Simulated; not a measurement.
# LuCo2Pt4, PBE: a self-consistent calculation at fixed positions

Program: an electronic-structure code (development build), plane waves with its own PAW datasets. The cell is a known structure type with other elements put in, at an estimated volume. It was generated, and needn't be a real material.

## Input

Lengths are in Å, energies in eV and positions fractional. Keys for the starting density, mixing and convergence are left out.

```yaml
crystal:
  lattice:
    - [3.924139, 0.0, 0.0]
    - [-1.962069, 3.398407, 0.0]
    - [0.0, -2.265601, 9.610947]
  atoms:
    - { symbol: Lu, position: [0.0, 0.0, 0.0] }
    - { symbol: Co, position: [0.21518, 0.43036, 0.64554] }
    - { symbol: Co, position: [0.78482, 0.56964, 0.35446] }
    - { symbol: Pt, position: [0.1281, 0.2562, 0.3843] }
    - { symbol: Pt, position: [0.8719, 0.7438, 0.6157] }
    - { symbol: Pt, position: [0.2926, 0.5852, 0.8778] }
    - { symbol: Pt, position: [0.7074, 0.4148, 0.1222] }
kpoints:
  mp_grid: { grid: [5, 5, 2], shift: [0.0, 0.0, 0.5] }
magnetization:
  spin_polarized: false
scf:
  occupations: { method: fermi_dirac, width: 0.0657 }
  lower_state_search: "off"
hamiltonian:
  pseudopotentials: { kind: paw }
  xc: pbe
basis:
  ecutwfc: 420
```

## Result

- Free energy: -75072.5748 eV per cell, -10724.6535 eV per atom (its zero depends on the PAW datasets)
- Energy extrapolated to zero smearing: -75072.4833 eV per cell
- Valence electrons: 131
- k-points at the start of the run: 15
- Spin: not polarised

Electrons near each atom are the smooth valence density's integral over a sphere (radii in Å: Lu 1.40, Co 1.39, Pt 1.40). The spheres may overlap, only waves up to 11 Å⁻¹ are summed, and the values aren't ionic charges.

| Atom | Electrons |
|---|---|
| Lu 1 | 23.55 |
| Co 2 | 17.44 |
| Co 3 | 17.44 |
| Pt 4 | 17.09 |
| Pt 5 | 17.09 |
| Pt 6 | 17.26 |
| Pt 7 | 17.26 |

Long-wave Fourier components of the smooth valence density, as its integral over the cell times exp(-iG·r), in electrons:

| h k l | d, Å | Re | Im |
|---|---|---|---|
| 0 0 1 | 9.611 | 2.90 | 0.00 |
| 0 0 2 | 4.806 | 17.9 | 0.00 |
| 0 1 -1 | 3.375 | 34.2 | 0.00 |
| 1 0 0 | 3.375 | 34.2 | 0.00 |
| 1 -1 0 | 3.375 | 34.2 | 0.00 |
| 0 1 0 | 3.308 | -26.9 | 0.00 |
| 1 0 -1 | 3.308 | -26.9 | 0.00 |
| 1 -1 1 | 3.308 | -26.9 | 0.00 |
| 0 0 3 | 3.204 | 39.5 | 0.00 |
| 0 1 -2 | 3.074 | 22.3 | 0.00 |
| 1 0 1 | 3.074 | 22.3 | 0.00 |
| 1 -1 -1 | 3.074 | 22.3 | 0.00 |
| 0 1 1 | 2.928 | 4.97 | 0.00 |
| 1 0 -2 | 2.928 | 4.97 | 0.00 |

This state isn't known to be the ground state.
